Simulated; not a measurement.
# As4Cu2Dy2, PBE: a self-consistent calculation at fixed positions

Program: an electronic-structure code (development build), plane waves with its own PAW datasets. The cell is a known structure type with other elements put in, at an estimated volume. It was generated, and needn't be a real material.

## Input

Lengths are in Å, energies in eV and positions fractional. Keys for the starting density, mixing and convergence are left out.

```yaml
crystal:
  lattice:
    - [3.84825508, 0.0, 0.0]
    - [0.0, 3.84825508, 0.0]
    - [0.0, 0.0, 9.76456783]
  atoms:
    - { symbol: As, position: [0.25, 0.25, 0.6581] }
    - { symbol: As, position: [0.75, 0.75, 0.3419] }
    - { symbol: Cu, position: [0.75, 0.25, 0.5], spin: 1.0 }
    - { symbol: Cu, position: [0.25, 0.75, 0.5], spin: -1.0 }
    - { symbol: Dy, position: [0.25, 0.25, 0.23844], spin: 5.0 }
    - { symbol: Dy, position: [0.75, 0.75, 0.76156], spin: -5.0 }
    - { symbol: As, position: [0.75, 0.25, 0.0] }
    - { symbol: As, position: [0.25, 0.75, 0.0] }
kpoints:
  mp_grid: { grid: [5, 5, 2], shift: [0.0, 0.0, 0.5] }
magnetization:
  spin_polarized: true
scf:
  occupations: { method: fermi_dirac, width: 0.0296 }
hamiltonian:
  pseudopotentials: { kind: paw }
  xc: pbe
basis:
  ecutwfc: 420
```

## Result

- Free energy: -53891.6644 eV per cell, -6736.4580 eV per atom (its zero depends on the PAW datasets)
- Energy extrapolated to zero smearing: -53891.6433 eV per cell
- Valence electrons: 138
- k-points at the start of the run: 25 (the crystal's symmetry wasn't imposed)
- Spin: collinear
- Total spin moment of the cell: about 0.0 μB

Electrons near each atom are the smooth valence density's integral over a sphere (radii in Å: As 1.40, Cu 1.40, Dy 1.40). The spheres may overlap, only waves up to 11 Å⁻¹ are summed, and the values aren't ionic charges. The spin moments are the program's own, from other spheres that don't overlap.

| Atom | Electrons | Spin moment, μB |
|---|---|---|
| As 1 | 14.35 | 0.00 |
| As 2 | 14.35 | 0.00 |
| Cu 3 | 18.81 | 0.00 |
| Cu 4 | 18.81 | 0.00 |
| Dy 5 | 17.90 | 4.71 |
| Dy 6 | 17.90 | -4.71 |
| As 7 | 14.08 | 0.00 |
| As 8 | 14.08 | 0.00 |

Long-wave Fourier components of the smooth valence density, as its integral over the cell times exp(-iG·r), in electrons:

| h k l | d, Å | Re | Im |
|---|---|---|---|
| 0 0 1 | 9.765 | -21.1 | 0.00 |
| 0 0 2 | 4.882 | 16.8 | 0.00 |
| 0 1 1 | 3.580 | -9.32 | 0.00 |
| 0 1 -1 | 3.580 | 9.31 | 0.00 |
| 1 0 1 | 3.580 | -9.31 | 0.00 |
| 1 0 -1 | 3.580 | 9.32 | 0.00 |
| 0 0 3 | 3.255 | 6.04 | 0.00 |
| 0 1 2 | 3.022 | -22.2 | 0.00 |
| 0 1 -2 | 3.022 | 22.2 | 0.00 |
| 1 0 2 | 3.022 | -22.2 | 0.00 |
| 1 0 -2 | 3.022 | 22.2 | 0.00 |
| 1 1 0 | 2.721 | 4.50 | 0.00 |
| 1 -1 0 | 2.721 | -4.50 | 0.00 |
| 1 1 1 | 2.621 | -0.61 | 0.00 |

This state isn't known to be the ground state. An open f shell has many self-consistent states, and a run often ends in a higher one.
